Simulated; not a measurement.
# Be2Sb2Ca, a composed functional: a self-consistent calculation at fixed positions

Program: an electronic-structure code (development build), plane waves with its own PAW datasets. The cell is a known structure type with other elements put in, then strained and with its atoms displaced. It was generated, and needn't be a real material.

## Input

Lengths are in Å, energies in eV and positions fractional. Keys for the starting density, mixing and convergence are left out.

```yaml
crystal:
  lattice:
    - [2.202276, 3.80747, 0.029289]
    - [-2.188641, 3.799598, 0.043959]
    - [-0.023972, 0.069106, 7.138266]
  atoms:
    - { symbol: Be, position: [0.289267, 0.352754, 0.646912] }
    - { symbol: Be, position: [0.632621, 0.590156, 0.361458] }
    - { symbol: Sb, position: [0.308906, 0.279272, 0.218513] }
    - { symbol: Sb, position: [0.71993, 0.620742, 0.734948] }
    - { symbol: Ca, position: [0.933529, 0.015118, 0.005586] }
kpoints:
  mp_grid: { grid: [3, 3, 2], shift: [0, 0, 0] }
magnetization:
  spin_polarized: false
scf:
  occupations: { method: fermi_dirac }
hamiltonian:
  pseudopotentials: { kind: paw }
  xc: { preset: r2scan0, exx: 0.32 }
basis:
  ecutwfc: 500
```

## Result

The hybrid ran on the mesh above. Its free energy and density were then corrected to a 5×5×3 mesh, by adding the change that an r2SCAN run showed between the two meshes.

- Free energy: -15006.9570 eV per cell, -3001.3914 eV per atom (its zero depends on the PAW datasets)
- Valence electrons: 44
- k-points at the start of the run: 10
- Spin: not polarised

Electrons near each atom are the smooth valence density's integral over a sphere (radii in Å: Be 1.31, Sb 1.40, Ca 1.40). The spheres may overlap, only waves up to 11 Å⁻¹ are summed, and the values aren't ionic charges.

| Atom | Electrons |
|---|---|
| Be 1 | 1.49 |
| Be 2 | 1.35 |
| Sb 3 | 13.30 |
| Sb 4 | 13.33 |
| Ca 5 | 8.49 |

Long-wave Fourier components of the smooth valence density, as its integral over the cell times exp(-iG·r), in electrons:

| h k l | d, Å | Re | Im |
|---|---|---|---|
| 0 0 1 | 7.137 | 8.12 | -0.09 |
| 1 0 0 | 3.809 | -0.53 | 3.09 |
| 1 1 0 | 3.803 | -8.89 | -1.42 |
| 0 1 0 | 3.797 | -4.23 | -4.01 |
| 0 0 2 | 3.569 | -13.4 | -6.29 |
| 1 1 1 | 3.384 | 17.3 | 6.12 |
| 0 1 1 | 3.374 | -8.61 | -8.53 |
| 1 0 1 | 3.366 | -12.3 | 1.50 |
| 1 0 -1 | 3.355 | 22.8 | -1.83 |
| 0 1 -1 | 3.331 | 22.2 | 2.35 |
| 1 1 -1 | 3.330 | -7.66 | 1.52 |
| 1 1 2 | 2.628 | 16.0 | 7.56 |
| 0 1 2 | 2.621 | 9.67 | 2.64 |
| 1 0 2 | 2.609 | 6.93 | 2.12 |

This state isn't known to be the ground state.
